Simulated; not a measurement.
# Sr2Mn2K2, PBE: a self-consistent calculation at fixed positions

Program: an electronic-structure code (development build), plane waves with its own PAW datasets. The cell is a known structure type with other elements put in, then strained and with its atoms displaced. It was generated, and needn't be a real material.

## Input

Lengths are in Å, energies in eV and positions fractional. Keys for the starting density, mixing and convergence are left out.

```yaml
crystal:
  lattice:
    - [4.703976, 0.143009, -0.013168]
    - [0.143009, 4.491381, -0.03705]
    - [-0.024133, -0.067903, 7.944852]
  atoms:
    - { symbol: Sr, position: [0.025931, 0.513318, 0.164002] }
    - { symbol: Sr, position: [0.514051, 0.967208, 0.819099] }
    - { symbol: Mn, position: [0.01572, 0.020075, 0.983845] }
    - { symbol: Mn, position: [0.512034, 0.458346, 0.993191] }
    - { symbol: K, position: [0.985895, 0.501537, 0.620322] }
    - { symbol: K, position: [0.4878, 0.009349, 0.33545] }
kpoints:
  mp_grid: { grid: [4, 4, 3], shift: [0.5, 0.0, 0.0] }
magnetization:
  spin_polarized: false
scf:
  occupations: { method: fermi_dirac }
  lower_state_search: "off"
hamiltonian:
  pseudopotentials: { kind: paw }
  xc: pbe
basis:
  ecutwfc: 420
```

## Result

- Free energy: -17952.8506 eV per cell, -2992.1418 eV per atom (its zero depends on the PAW datasets)
- Energy extrapolated to zero smearing: -17952.6128 eV per cell
- Valence electrons: 68
- k-points at the start of the run: 24
- Spin: not polarised

Electrons near each atom are the smooth valence density's integral over a sphere (radii in Å: Sr 1.40, Mn 1.40, K 1.40). The spheres may overlap, only waves up to 11 Å⁻¹ are summed, and the values aren't ionic charges.

| Atom | Electrons |
|---|---|
| Sr 1 | 8.38 |
| Sr 2 | 8.39 |
| Mn 3 | 14.37 |
| Mn 4 | 14.38 |
| K 5 | 7.89 |
| K 6 | 7.90 |

Long-wave Fourier components of the smooth valence density, as its integral over the cell times exp(-iG·r), in electrons:

| h k l | d, Å | Re | Im |
|---|---|---|---|
| 0 0 1 | 7.944 | 26.7 | 1.09 |
| 1 0 0 | 4.697 | -0.10 | -0.72 |
| 0 1 0 | 4.484 | 0.20 | -3.26 |
| 1 0 -1 | 4.052 | 1.18 | -0.24 |
| 1 0 1 | 4.034 | -2.91 | -1.19 |
| 0 0 2 | 3.972 | 14.3 | 1.97 |
| 0 1 -1 | 3.933 | 1.73 | -5.44 |
| 0 1 1 | 3.878 | 0.24 | -2.00 |
| 1 1 0 | 3.349 | 0.57 | -0.30 |
| 1 -1 0 | 3.147 | 0.90 | -2.67 |
| 1 1 -1 | 3.104 | 20.8 | -1.74 |
| 1 1 1 | 3.069 | 24.4 | 2.36 |
| 1 0 -2 | 3.041 | 3.41 | 16.0 |
| 1 0 2 | 3.025 | 3.26 | -15.8 |

This state isn't known to be the ground state.
